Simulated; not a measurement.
# Te4Ga4Co2O4Pb4, PBE: a self-consistent calculation at fixed positions

Program: an electronic-structure code (development build), plane waves with its own PAW datasets. The cell is a stack of two films. It was generated, and needn't be a real material.

## Input

Lengths are in Å, energies in eV and positions fractional. Keys for the starting density, mixing and convergence are left out.

```yaml
crystal:
  lattice:
    - [7.486365, -0.111393, -0.091829]
    - [-0.109214, 7.357389, 0.210681]
    - [-0.096438, 0.225668, 7.978542]
  atoms:
    - { symbol: Te, position: [0.89754, 0.266646, 0.258547] }
    - { symbol: Te, position: [0.361706, 0.389467, 0.327367] }
    - { symbol: Te, position: [0.556938, 0.033071, 0.010955] }
    - { symbol: Te, position: [0.042194, 0.681442, 0.540935] }
    - { symbol: Ga, position: [0.074022, 0.588862, 0.067264] }
    - { symbol: Ga, position: [0.572065, 0.142195, 0.496184] }
    - { symbol: Ga, position: [0.348156, 0.730204, 0.245043] }
    - { symbol: Ga, position: [0.818535, 0.943307, 0.357697] }
    - { symbol: Co, position: [0.177207, 0.041852, 0.438805] }
    - { symbol: Co, position: [0.688277, 0.625151, 0.134474] }
    - { symbol: O, position: [0.750142, 0.08744, 0.926894] }
    - { symbol: O, position: [0.946648, 0.364886, 0.698946] }
    - { symbol: O, position: [0.221775, 0.078748, 0.854908] }
    - { symbol: O, position: [0.542756, 0.354619, 0.724146] }
    - { symbol: Pb, position: [0.711294, 0.449521, 0.887845] }
    - { symbol: Pb, position: [0.957716, 0.005507, 0.707821] }
    - { symbol: Pb, position: [0.231635, 0.420426, 0.889821] }
    - { symbol: Pb, position: [0.437119, 0.006269, 0.706004] }
kpoints:
  mp_grid: { grid: [3, 3, 3], shift: [0.5, 0.0, 0.0] }
magnetization:
  spin_polarized: false
scf:
  occupations: { method: fermi_dirac }
  lower_state_search: "off"
hamiltonian:
  pseudopotentials: { kind: paw }
  xc: pbe
basis:
  ecutwfc: 420
```

## Result

- Free energy: -103181.4951 eV per cell, -5732.3053 eV per atom (its zero depends on the PAW datasets)
- Energy extrapolated to zero smearing: -103181.2821 eV per cell
- Valence electrons: 230
- k-points at the start of the run: 14
- Spin: not polarised

Electrons near each atom are the smooth valence density's integral over a sphere (radii in Å: Te 1.40, Ga 1.40, Co 1.39, O 0.95, Pb 1.40). The spheres may overlap, only waves up to 11 Å⁻¹ are summed, and the values aren't ionic charges.

| Atom | Electrons |
|---|---|
| Te 1 | 14.08 |
| Te 2 | 14.09 |
| Te 3 | 15.01 |
| Te 4 | 13.97 |
| Ga 5 | 12.04 |
| Ga 6 | 12.28 |
| Ga 7 | 11.82 |
| Ga 8 | 11.93 |
| Co 9 | 16.22 |
| Co 10 | 16.18 |
| O 11 | 5.94 |
| O 12 | 5.42 |
| O 13 | 5.56 |
| O 14 | 5.60 |
| Pb 15 | 12.22 |
| Pb 16 | 11.97 |
| Pb 17 | 11.97 |
| Pb 18 | 12.44 |

Long-wave Fourier components of the smooth valence density, as its integral over the cell times exp(-iG·r), in electrons:

| h k l | d, Å | Re | Im |
|---|---|---|---|
| 0 0 1 | 7.967 | -1.41 | -11.3 |
| 1 0 0 | 7.482 | 1.70 | 2.05 |
| 0 1 0 | 7.346 | 11.5 | -18.4 |
| 0 1 1 | 5.559 | -15.8 | 19.9 |
| 1 0 -1 | 5.518 | -19.0 | 17.1 |
| 1 0 1 | 5.392 | -13.8 | 20.9 |
| 1 -1 0 | 5.319 | -13.2 | -8.09 |
| 0 1 -1 | 5.255 | -50.2 | -10.1 |
| 1 1 0 | 5.168 | -3.44 | 14.9 |
| 1 -1 -1 | 4.545 | -34.7 | 25.8 |
| 1 1 1 | 4.384 | -22.4 | -21.0 |
| 1 -1 1 | 4.311 | 11.3 | 6.99 |
| 1 1 -1 | 4.290 | -11.2 | -4.42 |
| 0 0 2 | 3.984 | -3.27 | 14.4 |

This state isn't known to be the ground state.
